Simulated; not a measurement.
# SbPu, PBE: a self-consistent calculation at fixed positions

Program: an electronic-structure code (development build), plane waves with its own PAW datasets. The cell matches entry 1537951 of the Crystallography Open Database, at 1.058 times its volume per atom.

## Input

Lengths are in Å, energies in eV and positions fractional. Keys for the starting density, mixing and convergence are left out.

```yaml
crystal:
  lattice:
    - [0.0, 3.171084, 3.171084]
    - [3.171084, 0.0, 3.171084]
    - [3.171084, 3.171084, 0.0]
  atoms:
    - { symbol: Sb, position: [0.5, 0.5, 0.5] }
    - { symbol: Pu, position: [0.0, 0.0, 0.0] }
kpoints:
  mp_grid: { grid: [5, 5, 5], shift: [0.0, 0.0, 0.0] }
magnetization:
  spin_polarized: false
scf:
  occupations: { method: fermi_dirac }
  lower_state_search: "off"
hamiltonian:
  pseudopotentials: { kind: paw }
  xc: pbe
basis:
  ecutwfc: 420
```

## Result

- Free energy: -21555.0991 eV per cell, -10777.5496 eV per atom (its zero depends on the PAW datasets)
- Energy extrapolated to zero smearing: -21554.7567 eV per cell
- Valence electrons: 31
- k-points at the start of the run: 10
- Spin: not polarised

Electrons near each atom are the smooth valence density's integral over a sphere (radii in Å: Sb 1.40, Pu 1.40). The spheres may overlap, only waves up to 11 Å⁻¹ are summed, and the values aren't ionic charges.

| Atom | Electrons |
|---|---|
| Sb 1 | 13.25 |
| Pu 2 | 13.13 |

Long-wave Fourier components of the smooth valence density, as the integral over the cell of the density times exp(-iG·r), in electrons:

| h k l | d, Å | Re | Im |
|---|---|---|---|
| 0 1 0 | 3.662 | -1.13 | 0.00 |
| 1 0 0 | 3.662 | -1.13 | 0.00 |
| 1 1 1 | 3.662 | -1.13 | 0.00 |
| 0 0 1 | 3.662 | -1.13 | 0.00 |
| 0 1 1 | 3.171 | 17.2 | 0.00 |
| 1 0 1 | 3.171 | 17.2 | 0.00 |
| 1 1 0 | 3.171 | 17.2 | 0.00 |
| 1 2 1 | 2.242 | 11.3 | 0.00 |
| 2 1 1 | 2.242 | 11.3 | 0.00 |
| 0 1 -1 | 2.242 | 11.3 | 0.00 |
| 1 0 -1 | 2.242 | 11.3 | 0.00 |
| 1 1 2 | 2.242 | 11.3 | 0.00 |
| 1 -1 0 | 2.242 | 11.3 | 0.00 |
| 1 2 2 | 1.912 | -2.33 | 0.00 |

This state isn't known to be the ground state.
